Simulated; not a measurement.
# Au3In3Sm3, r2SCAN: a self-consistent calculation at fixed positions

Program: an electronic-structure code (development build), plane waves with its own PAW datasets. The cell is strained, with displaced atoms. It was generated, and needn't be a real material.

## Input

Lengths are in Å, energies in eV and positions fractional. Keys for the starting density, mixing and convergence are left out.

```yaml
crystal:
  lattice:
    - [3.872371, 6.617022, 0.027903]
    - [-3.8783, 6.620445, 0.001823]
    - [0.013665, 0.008992, 4.014379]
  atoms:
    - { symbol: Au, position: [0.342985, 0.348679, 0.025445] }
    - { symbol: Au, position: [0.674885, 0.666973, 0.9957] }
    - { symbol: In, position: [0.249054, 0.753395, 0.987801] }
    - { symbol: In, position: [0.76053, 0.999768, 0.996591] }
    - { symbol: In, position: [0.998301, 0.233849, 0.990809] }
    - { symbol: Sm, position: [0.590693, 0.414058, 0.504929] }
    - { symbol: Sm, position: [0.419451, 0.992779, 0.526087] }
    - { symbol: Sm, position: [0.99538, 0.591362, 0.516893] }
    - { symbol: Au, position: [0.000107, 0.005688, 0.499662] }
kpoints:
  mp_grid: { grid: [3, 3, 5], shift: [0.5, 0.5, 0.0] }
magnetization:
  spin_polarized: false
scf:
  occupations: { method: fermi_dirac }
  lower_state_search: standard
hamiltonian:
  pseudopotentials: { kind: paw }
  xc: r2scan
basis:
  ecutwfc: 500
```

## Result

- Free energy: -81092.3107 eV per cell, -9010.2567 eV per atom (its zero depends on the PAW datasets)
- Valence electrons: 144
- Spin: not polarised

Electrons near each atom are the smooth valence density's integral over a sphere (radii in Å: Au 1.40, In 1.40, Sm 1.40). The spheres may overlap, only waves up to 11 Å⁻¹ are summed, and the values aren't ionic charges.

| Atom | Electrons |
|---|---|
| Au 1 | 17.98 |
| Au 2 | 18.01 |
| In 3 | 11.61 |
| In 4 | 11.62 |
| In 5 | 11.63 |
| Sm 6 | 13.74 |
| Sm 7 | 13.70 |
| Sm 8 | 13.71 |
| Au 9 | 18.14 |

Long-wave Fourier components of the smooth valence density, as its integral over the cell times exp(-iG·r), in electrons:

| h k l | d, Å | Re | Im |
|---|---|---|---|
| 0 1 0 | 6.691 | 1.85 | 1.39 |
| 1 0 0 | 6.686 | 2.28 | 2.22 |
| 1 1 0 | 6.619 | 5.35 | 0.40 |
| 0 0 1 | 4.014 | 9.75 | 2.83 |
| 1 -1 0 | 3.875 | 20.9 | -2.05 |
| 1 2 0 | 3.836 | 20.2 | -9.75 |
| 2 1 0 | 3.833 | 20.8 | -1.54 |
| 1 0 1 | 3.454 | -11.3 | 0.94 |
| 0 1 -1 | 3.448 | -8.11 | -1.09 |
| 1 1 1 | 3.439 | -5.35 | 1.10 |
| 0 1 1 | 3.437 | -13.4 | 2.35 |
| 1 0 -1 | 3.429 | -9.19 | -0.76 |
| 1 1 -1 | 3.425 | -11.1 | 2.50 |
| 0 2 0 | 3.345 | 11.9 | -0.57 |

This state isn't known to be the ground state.
